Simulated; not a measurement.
# Tl4Zr2S6, r2SCAN: a self-consistent calculation at fixed positions

Program: an electronic-structure code (development build), plane waves with its own PAW datasets. The cell is strained, with displaced atoms. It was generated, and needn't be a real material.

## Input

Lengths are in Å, energies in eV and positions fractional. Keys for the starting density, mixing and convergence are left out.

```yaml
crystal:
  lattice:
    - [7.728699, 0.094755, -0.104944]
    - [0.045069, 3.671123, -0.01849]
    - [-1.440422, -0.066038, 9.95987]
  atoms:
    - { symbol: Tl, position: [0.070145, 0.245977, 0.662397] }
    - { symbol: Tl, position: [0.930031, 0.76824, 0.327737] }
    - { symbol: Tl, position: [0.751868, 0.257726, 0.005134] }
    - { symbol: Tl, position: [0.23775, 0.73846, 0.000673] }
    - { symbol: Zr, position: [0.417084, 0.229047, 0.32257] }
    - { symbol: Zr, position: [0.578008, 0.721997, 0.664936] }
    - { symbol: S, position: [0.129379, 0.242645, 0.190203] }
    - { symbol: S, position: [0.850854, 0.750797, 0.815165] }
    - { symbol: S, position: [0.467667, 0.281913, 0.804935] }
    - { symbol: S, position: [0.544847, 0.752794, 0.214765] }
    - { symbol: S, position: [0.695615, 0.23703, 0.513123] }
    - { symbol: S, position: [0.312489, 0.75178, 0.495507] }
kpoints:
  mp_grid: { grid: [3, 5, 2], shift: [0.5, 0.5, 0.0] }
magnetization:
  spin_polarized: false
scf:
  occupations: { method: fermi_dirac }
  lower_state_search: "off"
hamiltonian:
  pseudopotentials: { kind: paw }
  xc: r2scan
basis:
  ecutwfc: 500
```

## Result

- Free energy: -59672.3847 eV per cell, -4972.6987 eV per atom (its zero depends on the PAW datasets)
- Energy extrapolated to zero smearing: -59672.3838 eV per cell
- Valence electrons: 112
- k-points at the start of the run: 16
- Spin: not polarised

Electrons near each atom are the smooth valence density's integral over a sphere (radii in Å: Tl 1.40, Zr 1.40, S 1.32). The spheres may overlap, only waves up to 11 Å⁻¹ are summed, and the values aren't ionic charges.

| Atom | Electrons |
|---|---|
| Tl 1 | 11.18 |
| Tl 2 | 11.21 |
| Tl 3 | 11.26 |
| Tl 4 | 11.23 |
| Zr 5 | 10.10 |
| Zr 6 | 10.10 |
| S 7 | 5.45 |
| S 8 | 5.43 |
| S 9 | 5.45 |
| S 10 | 5.53 |
| S 11 | 5.45 |
| S 12 | 5.46 |

Long-wave Fourier components of the smooth valence density, as the integral over the cell of the density times exp(-iG·r), in electrons:

| h k l | d, Å | Re | Im |
|---|---|---|---|
| 0 0 1 | 9.939 | -2.04 | -1.14 |
| 1 0 0 | 7.633 | -3.69 | 0.70 |
| 1 0 -1 | 6.570 | 8.14 | 0.90 |
| 1 0 1 | 5.642 | -2.55 | -0.38 |
| 0 0 2 | 4.970 | -4.78 | -1.40 |
| 1 0 -2 | 4.499 | 2.47 | 0.52 |
| 1 0 2 | 3.895 | -2.19 | -0.84 |
| 2 0 0 | 3.816 | 1.27 | -1.23 |
| 2 0 -1 | 3.765 | -31.8 | -0.09 |
| 0 1 0 | 3.670 | -0.31 | -0.02 |
| 0 1 -1 | 3.454 | -3.96 | 2.98 |
| 0 1 1 | 3.432 | 0.53 | -3.54 |
| 2 0 1 | 3.390 | -6.06 | -0.95 |
| 1 1 0 | 3.337 | 3.88 | -0.32 |

This state isn't known to be the ground state.
